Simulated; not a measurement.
# Pb4Cl12, r2SCAN: a self-consistent calculation at fixed positions

Program: an electronic-structure code (development build), plane waves with its own PAW datasets. The cell matches entry 7237939 of the Crystallography Open Database, at 0.994 times its volume per atom.

## Input

Lengths are in Å, energies in eV and positions fractional. Keys for the starting density, mixing and convergence are left out.

```yaml
crystal:
  lattice:
    - [8.35637386, 0.0, 0.0]
    - [-4.17818693, 7.23682814, 0.0]
    - [0.0, 0.0, 13.95270526]
  atoms:
    - { symbol: Pb, position: [0.33333, 0.66667, 0.38858] }
    - { symbol: Pb, position: [0.66667, 0.33333, 0.88858] }
    - { symbol: Pb, position: [0.33333, 0.66667, 0.11142] }
    - { symbol: Pb, position: [0.66667, 0.33333, 0.61142] }
    - { symbol: Cl, position: [0.1893, 0.8107, 0.25] }
    - { symbol: Cl, position: [0.3786, 0.1893, 0.75] }
    - { symbol: Cl, position: [0.1893, 0.3786, 0.25] }
    - { symbol: Cl, position: [0.8107, 0.1893, 0.75] }
    - { symbol: Cl, position: [0.6214, 0.8107, 0.25] }
    - { symbol: Cl, position: [0.8107, 0.6214, 0.75] }
    - { symbol: Cl, position: [0.5, 0.0, 0.5] }
    - { symbol: Cl, position: [0.5, 0.5, 0.0] }
    - { symbol: Cl, position: [0.0, 0.5, 0.5] }
    - { symbol: Cl, position: [0.5, 0.0, 0.0] }
    - { symbol: Cl, position: [0.5, 0.5, 0.5] }
    - { symbol: Cl, position: [0.0, 0.5, 0.0] }
kpoints:
  mp_grid: { grid: [3, 3, 2], shift: [0.0, 0.0, 0.5] }
magnetization:
  spin_polarized: false
scf:
  occupations: { method: fermi_dirac }
  lower_state_search: "off"
hamiltonian:
  pseudopotentials: { kind: paw }
  xc: r2scan
basis:
  ecutwfc: 500
```

## Result

- Free energy: -60699.0862 eV per cell, -3793.6929 eV per atom (its zero depends on the PAW datasets)
- Energy extrapolated to zero smearing: -60698.9713 eV per cell
- Valence electrons: 140
- k-points at the start of the run: 3
- Spin: not polarised

Electrons near each atom are the smooth valence density's integral over a sphere (radii in Å: Pb 1.40, Cl 1.28). The spheres may overlap, only waves up to 11 Å⁻¹ are summed, and the values aren't ionic charges.

| Atom | Electrons |
|---|---|
| Pb 1 | 11.67 |
| Pb 2 | 11.67 |
| Pb 3 | 11.67 |
| Pb 4 | 11.67 |
| Cl 5 | 6.09 |
| Cl 6 | 6.09 |
| Cl 7 | 6.09 |
| Cl 8 | 6.09 |
| Cl 9 | 6.09 |
| Cl 10 | 6.09 |
| Cl 11 | 6.10 |
| Cl 12 | 6.10 |
| Cl 13 | 6.10 |
| Cl 14 | 6.10 |
| Cl 15 | 6.10 |
| Cl 16 | 6.10 |

Long-wave Fourier components of the smooth valence density, as its integral over the cell times exp(-iG·r), in electrons:

| h k l | d, Å | Re | Im |
|---|---|---|---|
| 0 1 0 | 7.237 | -36.3 | 0.00 |
| 1 0 0 | 7.237 | -36.3 | 0.00 |
| 1 -1 0 | 7.237 | -36.3 | 0.00 |
| 0 0 2 | 6.976 | 8.00 | 0.00 |
| 0 1 1 | 6.424 | 39.8 | 0.00 |
| 0 1 -1 | 6.424 | -39.8 | 0.00 |
| 1 0 1 | 6.424 | -39.8 | 0.00 |
| 1 0 -1 | 6.424 | 39.8 | 0.00 |
| 1 -1 1 | 6.424 | 39.8 | 0.00 |
| 1 -1 -1 | 6.424 | -39.8 | 0.00 |
| 0 1 2 | 5.023 | -14.7 | 0.00 |
| 0 1 -2 | 5.023 | -14.7 | 0.00 |
| 1 0 2 | 5.023 | -14.7 | 0.00 |
| 1 0 -2 | 5.023 | -14.7 | 0.00 |

This state isn't known to be the ground state.
